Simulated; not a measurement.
# Cd2Se2, PBE: a self-consistent calculation at fixed positions

Program: an electronic-structure code (development build), plane waves with its own PAW datasets. The cell matches entry 9008863 of the Crystallography Open Database, at 1.019 times its volume per atom.

## Input

Lengths are in Å, energies in eV and positions fractional. Keys for the starting density, mixing and convergence are left out.

```yaml
crystal:
  lattice:
    - [4.326815, 0.0, 0.0]
    - [-2.163407, 3.747132, 0.0]
    - [0.0, 0.0, 7.063777]
  atoms:
    - { symbol: Cd, position: [0.33333, 0.66667, 0.0] }
    - { symbol: Cd, position: [0.66666, 0.33333, 0.5] }
    - { symbol: Se, position: [0.33333, 0.66667, 0.385] }
    - { symbol: Se, position: [0.66666, 0.33333, 0.885] }
kpoints:
  mp_grid: { grid: [5, 5, 3], shift: [0.0, 0.0, 0.5] }
magnetization:
  spin_polarized: false
scf:
  occupations: { method: fermi_dirac }
  lower_state_search: "off"
hamiltonian:
  pseudopotentials: { kind: paw }
  xc: pbe
basis:
  ecutwfc: 420
```

## Result

- Free energy: -27449.5364 eV per cell, -6862.3841 eV per atom (its zero depends on the PAW datasets)
- Energy extrapolated to zero smearing: -27449.5363 eV per cell
- Valence electrons: 72
- k-points at the start of the run: 10
- Spin: not polarised

Electrons near each atom are the smooth valence density's integral over a sphere (radii in Å: Cd 1.40, Se 1.40). The spheres may overlap, only waves up to 11 Å⁻¹ are summed, and the values aren't ionic charges.

| Atom | Electrons |
|---|---|
| Cd 1 | 18.75 |
| Cd 2 | 18.75 |
| Se 3 | 15.08 |
| Se 4 | 15.08 |

Long-wave Fourier components of the smooth valence density, as its integral over the cell times exp(-iG·r), in electrons:

| h k l | d, Å | Re | Im |
|---|---|---|---|
| 1 -1 0 | 3.747 | -27.6 | 0.00 |
| 0 1 0 | 3.747 | -27.6 | 0.00 |
| 1 0 0 | 3.747 | -27.6 | 0.00 |
| 0 0 2 | 3.532 | 32.6 | 23.8 |
| 1 -1 1 | 3.310 | 13.3 | 9.68 |
| 1 -1 -1 | 3.310 | -13.3 | 9.68 |
| 0 1 1 | 3.310 | 13.3 | 9.68 |
| 0 1 -1 | 3.310 | -13.3 | 9.68 |
| 1 0 1 | 3.310 | -13.3 | -9.68 |
| 1 0 -1 | 3.310 | 13.3 | -9.68 |
| 0 1 2 | 2.570 | -13.2 | -9.65 |
| 0 1 -2 | 2.570 | -13.2 | 9.65 |
| 1 -1 2 | 2.570 | -13.2 | -9.65 |
| 1 -1 -2 | 2.570 | -13.2 | 9.65 |

This state isn't known to be the ground state.
